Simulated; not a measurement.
# S4Sb4I4, PBE with spin-orbit coupling: a self-consistent calculation at fixed positions

Program: an electronic-structure code (development build), plane waves with its own PAW datasets. The cell matches entry 1537520 of the Crystallography Open Database, at 1.008 times its volume per atom.

## Input

Lengths are in Å, energies in eV and positions fractional. Keys for the starting density, mixing and convergence are left out.

```yaml
crystal:
  lattice:
    - [8.541539, 0.0, 0.0]
    - [0.0, 10.155609, 0.0]
    - [0.0, 0.0, 4.110365]
  atoms:
    - { symbol: S, position: [0.8404, 0.0498, 0.25] }
    - { symbol: S, position: [0.1596, 0.9502, 0.75] }
    - { symbol: S, position: [0.3404, 0.4502, 0.25] }
    - { symbol: S, position: [0.6596, 0.5498, 0.75] }
    - { symbol: Sb, position: [0.1189, 0.1243, 0.25] }
    - { symbol: Sb, position: [0.8811, 0.8757, 0.75] }
    - { symbol: Sb, position: [0.6189, 0.3757, 0.25] }
    - { symbol: Sb, position: [0.3811, 0.6243, 0.75] }
    - { symbol: I, position: [0.508, 0.8276, 0.25] }
    - { symbol: I, position: [0.492, 0.1724, 0.75] }
    - { symbol: I, position: [0.008, 0.6724, 0.25] }
    - { symbol: I, position: [0.992, 0.3276, 0.75] }
kpoints:
  mp_grid: { grid: [2, 2, 5], shift: [0.5, 0.0, 0.5] }
magnetization:
  noncollinear: true
  spin_orbit: true
scf:
  occupations: { method: fermi_dirac }
hamiltonian:
  pseudopotentials: { kind: paw_fr }
  xc: pbe
basis:
  ecutwfc: 420
```

## Result

- Free energy: -59623.2672 eV per cell, -4968.6056 eV per atom (its zero depends on the PAW datasets)
- Energy extrapolated to zero smearing: -59623.2671 eV per cell
- Valence electrons: 152
- k-points at the start of the run: 6
- Spin: spinor wavefunctions, with every site's spin moment under 0.01 μB

Electrons near each atom are the smooth valence density's integral over a sphere (radii in Å: S 1.32, Sb 1.40, I 1.40). The spheres may overlap, only waves up to 11 Å⁻¹ are summed, and the values aren't ionic charges.

| Atom | Electrons |
|---|---|
| S 1 | 5.25 |
| S 2 | 5.25 |
| S 3 | 5.25 |
| S 4 | 5.25 |
| Sb 5 | 12.89 |
| Sb 6 | 12.89 |
| Sb 7 | 12.89 |
| Sb 8 | 12.89 |
| I 9 | 15.07 |
| I 10 | 15.07 |
| I 11 | 15.07 |
| I 12 | 15.07 |

Long-wave Fourier components of the smooth valence density, as its integral over the cell times exp(-iG·r), in electrons:

| h k l | d, Å | Re | Im |
|---|---|---|---|
| 1 1 0 | 6.537 | 9.30 | 0.00 |
| 1 -1 0 | 6.537 | 9.30 | 0.00 |
| 0 2 0 | 5.078 | -16.3 | 0.00 |
| 1 2 0 | 4.365 | -24.4 | 0.00 |
| 1 -2 0 | 4.365 | 24.4 | 0.00 |
| 2 0 0 | 4.271 | 47.7 | 0.00 |
| 2 1 0 | 3.937 | -21.2 | 0.00 |
| 2 -1 0 | 3.937 | 21.2 | 0.00 |
| 0 1 1 | 3.810 | 9.01 | 0.00 |
| 0 1 -1 | 3.810 | -9.01 | 0.00 |
| 1 1 1 | 3.480 | -7.46 | 0.00 |
| 1 1 -1 | 3.480 | 7.46 | 0.00 |
| 1 -1 1 | 3.480 | -7.46 | 0.00 |
| 1 -1 -1 | 3.480 | 7.46 | 0.00 |

This state isn't known to be the ground state.
